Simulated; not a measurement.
# CaAl2Ge2Eu2In4As4, r2SCAN: a self-consistent calculation at fixed positions

Program: an electronic-structure code (development build), plane waves with its own PAW datasets. The cell is a stack of two films. It was generated, and needn't be a real material.

## Input

Lengths are in Å, energies in eV and positions fractional. Keys for the starting density, mixing and convergence are left out.

```yaml
crystal:
  lattice:
    - [4.237869, -0.03223, 0.013383]
    - [-2.09102, -3.617538, -0.001625]
    - [0.082334, -0.035988, 25.661038]
  atoms:
    - { symbol: Ca, position: [0.336919, 0.895542, 0.037782] }
    - { symbol: Al, position: [0.013906, 0.219432, 0.207033] }
    - { symbol: Al, position: [0.655661, 0.525483, 0.13633] }
    - { symbol: Ge, position: [0.983144, 0.163672, 0.103481] }
    - { symbol: Ge, position: [0.660561, 0.539517, 0.234616] }
    - { symbol: Eu, position: [0.181946, 0.795372, 0.539702] }
    - { symbol: Eu, position: [0.235588, 0.780636, 0.890329] }
    - { symbol: In, position: [0.553203, 0.502567, 0.424821] }
    - { symbol: In, position: [0.821687, 0.169999, 0.774179] }
    - { symbol: In, position: [0.535379, 0.473265, 0.312378] }
    - { symbol: In, position: [0.840085, 0.084455, 0.661077] }
    - { symbol: As, position: [0.886221, 0.136045, 0.470346] }
    - { symbol: As, position: [0.503522, 0.433226, 0.826024] }
    - { symbol: As, position: [0.839239, 0.12532, 0.976493] }
    - { symbol: As, position: [0.511244, 0.418951, 0.626232] }
kpoints:
  mp_grid: { grid: [5, 5, 1], shift: [0.0, 0.0, 0.5] }
magnetization:
  spin_polarized: false
scf:
  occupations: { method: fermi_dirac }
  lower_state_search: standard
hamiltonian:
  pseudopotentials: { kind: paw }
  xc: r2scan
basis:
  ecutwfc: 500
```

## Result

- Free energy: -70963.7641 eV per cell, -4730.9176 eV per atom (its zero depends on the PAW datasets)
- Energy extrapolated to zero smearing: -70963.5697 eV per cell
- Valence electrons: 190
- k-points at the start of the run: 13
- Spin: not polarised

Electrons near each atom are the smooth valence density's integral over a sphere (radii in Å: Ca 1.40, Al 1.40, Ge 1.40, Eu 1.40, In 1.40, As 1.40). The spheres may overlap, only waves up to 11 Å⁻¹ are summed, and the values aren't ionic charges.

| Atom | Electrons |
|---|---|
| Ca 1 | 8.64 |
| Al 2 | 2.11 |
| Al 3 | 2.12 |
| Ge 4 | 13.20 |
| Ge 5 | 13.76 |
| Eu 6 | 14.73 |
| Eu 7 | 14.69 |
| In 8 | 11.45 |
| In 9 | 11.43 |
| In 10 | 11.76 |
| In 11 | 11.54 |
| As 12 | 14.25 |
| As 13 | 14.28 |
| As 14 | 14.12 |
| As 15 | 14.24 |

Long-wave Fourier components of the smooth valence density, as its integral over the cell times exp(-iG·r), in electrons:

| h k l | d, Å | Re | Im |
|---|---|---|---|
| 0 0 1 | 25.661 | -3.32 | 14.4 |
| 0 0 2 | 12.830 | 13.5 | 2.33 |
| 0 0 3 | 8.553 | -11.4 | 8.76 |
| 0 0 4 | 6.415 | 1.31 | -6.60 |
| 0 0 5 | 5.132 | 1.20 | -32.8 |
| 0 0 6 | 4.277 | 4.32 | 26.9 |
| 1 0 0 | 3.685 | -8.77 | 22.5 |
| 0 0 7 | 3.666 | -10.9 | 10.6 |
| 1 0 1 | 3.651 | 16.6 | -4.27 |
| 1 0 -1 | 3.644 | 3.12 | -7.91 |
| 1 -1 0 | 3.636 | 16.9 | 11.0 |
| 0 1 0 | 3.633 | -5.51 | -22.0 |
| 1 -1 1 | 3.603 | -24.4 | -7.69 |
| 0 1 1 | 3.599 | 22.3 | 12.9 |

This state isn't known to be the ground state.
